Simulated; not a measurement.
# B2Pt6Na2, a composed functional: a self-consistent calculation at fixed positions

Program: an electronic-structure code (development build), plane waves with its own PAW datasets. The cell matches entry 1511249 of the Crystallography Open Database, at 1.036 times its volume per atom.

## Input

Lengths are in Å, energies in eV and positions fractional. Keys for the starting density, mixing and convergence are left out.

```yaml
crystal:
  lattice:
    - [5.61236831, 0.0, 0.0]
    - [-2.80618415, 4.86045058, 0.0]
    - [0.0, 0.0, 5.56886158]
  atoms:
    - { symbol: B, position: [0.3333, 0.6667, 0.5] }
    - { symbol: B, position: [0.6666, 0.3333, 0.5] }
    - { symbol: Pt, position: [0.5, 0.0, 0.2422] }
    - { symbol: Pt, position: [0.5, 0.5, 0.2422] }
    - { symbol: Pt, position: [0.0, 0.5, 0.2422] }
    - { symbol: Pt, position: [0.0, 0.5, 0.7578] }
    - { symbol: Pt, position: [0.5, 0.5, 0.7578] }
    - { symbol: Pt, position: [0.5, 0.0, 0.7578] }
    - { symbol: Na, position: [0.0, 0.0, 0.0] }
    - { symbol: Na, position: [0.0, 0.0, 0.5] }
kpoints:
  mp_grid: { grid: [4, 4, 3], shift: [0.0, 0.0, 0.0] }
magnetization:
  spin_polarized: false
scf:
  occupations: { method: fermi_dirac }
  lower_state_search: "off"
hamiltonian:
  pseudopotentials: { kind: paw }
  xc: { exchange: slater, correlation: lyp }
basis:
  ecutwfc: 420
```

## Result

- Free energy: -76044.5474 eV per cell, -7604.4547 eV per atom (its zero depends on the PAW datasets)
- Energy extrapolated to zero smearing: -76044.5165 eV per cell
- Valence electrons: 132
- k-points at the start of the run: 14
- Spin: not polarised

Electrons near each atom are the smooth valence density's integral over a sphere (radii in Å: B 1.15, Pt 1.40, Na 1.40). The spheres may overlap, only waves up to 11 Å⁻¹ are summed, and the values aren't ionic charges.

| Atom | Electrons |
|---|---|
| B 1 | 3.25 |
| B 2 | 3.25 |
| Pt 3 | 17.10 |
| Pt 4 | 17.10 |
| Pt 5 | 17.10 |
| Pt 6 | 17.10 |
| Pt 7 | 17.10 |
| Pt 8 | 17.10 |
| Na 9 | 8.44 |
| Na 10 | 8.40 |

Long-wave Fourier components of the smooth valence density, as its integral over the cell times exp(-iG·r), in electrons:

| h k l | d, Å | Re | Im |
|---|---|---|---|
| 0 0 1 | 5.569 | -0.14 | 0.00 |
| 1 0 0 | 4.861 | -15.9 | 0.00 |
| 1 -1 0 | 4.861 | -15.9 | 0.00 |
| 0 1 0 | 4.861 | -15.9 | 0.00 |
| 1 0 1 | 3.662 | 0.52 | 0.00 |
| 1 0 -1 | 3.662 | 0.52 | 0.00 |
| 1 -1 1 | 3.662 | 0.52 | 0.00 |
| 1 -1 -1 | 3.662 | 0.52 | 0.00 |
| 0 1 1 | 3.662 | 0.52 | 0.00 |
| 0 1 -1 | 3.662 | 0.52 | 0.00 |
| 2 -1 0 | 2.806 | -5.22 | 0.00 |
| 1 1 0 | 2.806 | -5.22 | 0.00 |
| 1 -2 0 | 2.806 | -5.22 | 0.00 |
| 0 0 2 | 2.784 | -44.6 | 0.00 |

This state isn't known to be the ground state.
